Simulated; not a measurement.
# Sn2Co2S8Cu4, a composed functional +U: a self-consistent calculation at fixed positions

Program: an electronic-structure code (development build), plane waves with its own PAW datasets. The cell is a slab in vacuum. It was generated, and needn't be a real material.

## Input

Lengths are in Å, energies in eV and positions fractional. Keys for the starting density, mixing and convergence are left out.

```yaml
crystal:
  lattice:
    - [5.419706, 0.0, 0.0]
    - [3.035759, -6.106913, 0.0]
    - [0.0, 0.0, 19.720423]
  atoms:
    - { symbol: Sn, position: [0.356378, 0.285723, 0.165971], spin: 0.0 }
    - { symbol: Sn, position: [0.153454, 0.676662, 0.410326], spin: 0.0 }
    - { symbol: Co, position: [0.970485, 0.054599, 0.045716], spin: 3.0 }
    - { symbol: Co, position: [0.751753, 0.491627, 0.286618], spin: -3.0 }
    - { symbol: S, position: [0.255843, 0.949418, 0.146552], spin: 0.0 }
    - { symbol: S, position: [0.02846, 0.377517, 0.389089], spin: 0.0 }
    - { symbol: S, position: [0.540768, 0.411586, 0.069977], spin: 0.0 }
    - { symbol: S, position: [0.351717, 0.779367, 0.322081], spin: 0.0 }
    - { symbol: S, position: [0.885676, 0.761485, 0.017952], spin: 0.0 }
    - { symbol: S, position: [0.646845, 0.161989, 0.260837], spin: 0.0 }
    - { symbol: S, position: [0.933361, 0.602513, 0.19323], spin: 0.0 }
    - { symbol: S, position: [0.717742, 0.009551, 0.438224], spin: 0.0 }
    - { symbol: Cu, position: [0.668185, 0.649614, 0.111741], spin: 1.0 }
    - { symbol: Cu, position: [0.425992, 0.07289, 0.349124], spin: -1.0 }
    - { symbol: Cu, position: [0.053664, 0.896578, 0.230411], spin: 1.0 }
    - { symbol: Cu, position: [0.844829, 0.289849, 0.472098], spin: -1.0 }
kpoints:
  mp_grid: { grid: [4, 3, 1], shift: [0.0, 0.5, 0.0] }
magnetization:
  spin_polarized: true
scf:
  occupations: { method: fermi_dirac, width: 0.0181 }
hamiltonian:
  pseudopotentials: { kind: paw }
  xc: { exchange: { rpbe: 0.39, pbe: 0.61 }, correlation: lda }
  hubbard:
    projectors: all-electron-ortho-atomic
    sites:
      - { species: Co, l: d, u_eff: 1.03 }
      - { species: Cu, l: d, u_eff: 5.83 }
basis:
  ecutwfc: 420
```

## Result

- Free energy: -56480.2650 eV per cell, -3530.0166 eV per atom (its zero depends on the PAW datasets)
- Energy extrapolated to zero smearing: -56480.2640 eV per cell
- Valence electrons: 186
- k-points at the start of the run: 7
- Spin: collinear
- Total spin moment of the cell: about 2.0 μB

Electrons near each atom are the smooth valence density's integral over a sphere (radii in Å: Sn 1.40, Co 1.39, S 1.32, Cu 1.40). The spheres may overlap, only waves up to 11 Å⁻¹ are summed, and the values aren't ionic charges. The spin moments are the program's own, from other spheres that don't overlap.

| Atom | Electrons | Spin moment, μB |
|---|---|---|
| Sn 1 | 12.34 | 0.00 |
| Sn 2 | 12.31 | 0.07 |
| Co 3 | 16.04 | 2.37 |
| Co 4 | 16.27 | -2.20 |
| S 5 | 5.50 | 0.08 |
| S 6 | 5.51 | 0.03 |
| S 7 | 5.36 | 0.10 |
| S 8 | 5.58 | 0.01 |
| S 9 | 5.10 | 0.56 |
| S 10 | 5.51 | -0.02 |
| S 11 | 5.60 | -0.02 |
| S 12 | 5.34 | 0.09 |
| Cu 13 | 18.97 | 0.06 |
| Cu 14 | 18.78 | 0.02 |
| Cu 15 | 18.97 | 0.01 |
| Cu 16 | 18.43 | 0.01 |

Long-wave Fourier components of the smooth valence density, as its integral over the cell times exp(-iG·r), in electrons:

| h k l | d, Å | Re | Im |
|---|---|---|---|
| 0 0 1 | 19.720 | -1.36 | -120 |
| 0 0 2 | 9.860 | -5.84 | 0.00 |
| 0 0 3 | 6.574 | -0.97 | -34.0 |
| 0 1 0 | 6.107 | 8.19 | -2.97 |
| 0 1 1 | 5.834 | 10.0 | 14.9 |
| 0 1 -1 | 5.834 | -0.29 | 24.1 |
| 0 1 2 | 5.192 | 10.7 | -8.72 |
| 0 1 -2 | 5.192 | -11.1 | -19.1 |
| 1 1 0 | 5.049 | 15.9 | -17.5 |
| 0 0 4 | 4.930 | -0.05 | -3.35 |
| 1 1 1 | 4.891 | -6.11 | -1.30 |
| 1 1 -1 | 4.891 | 14.0 | 1.79 |
| 1 0 0 | 4.853 | 17.1 | 20.7 |
| 1 0 1 | 4.713 | 3.81 | 2.19 |

This state isn't known to be the ground state.
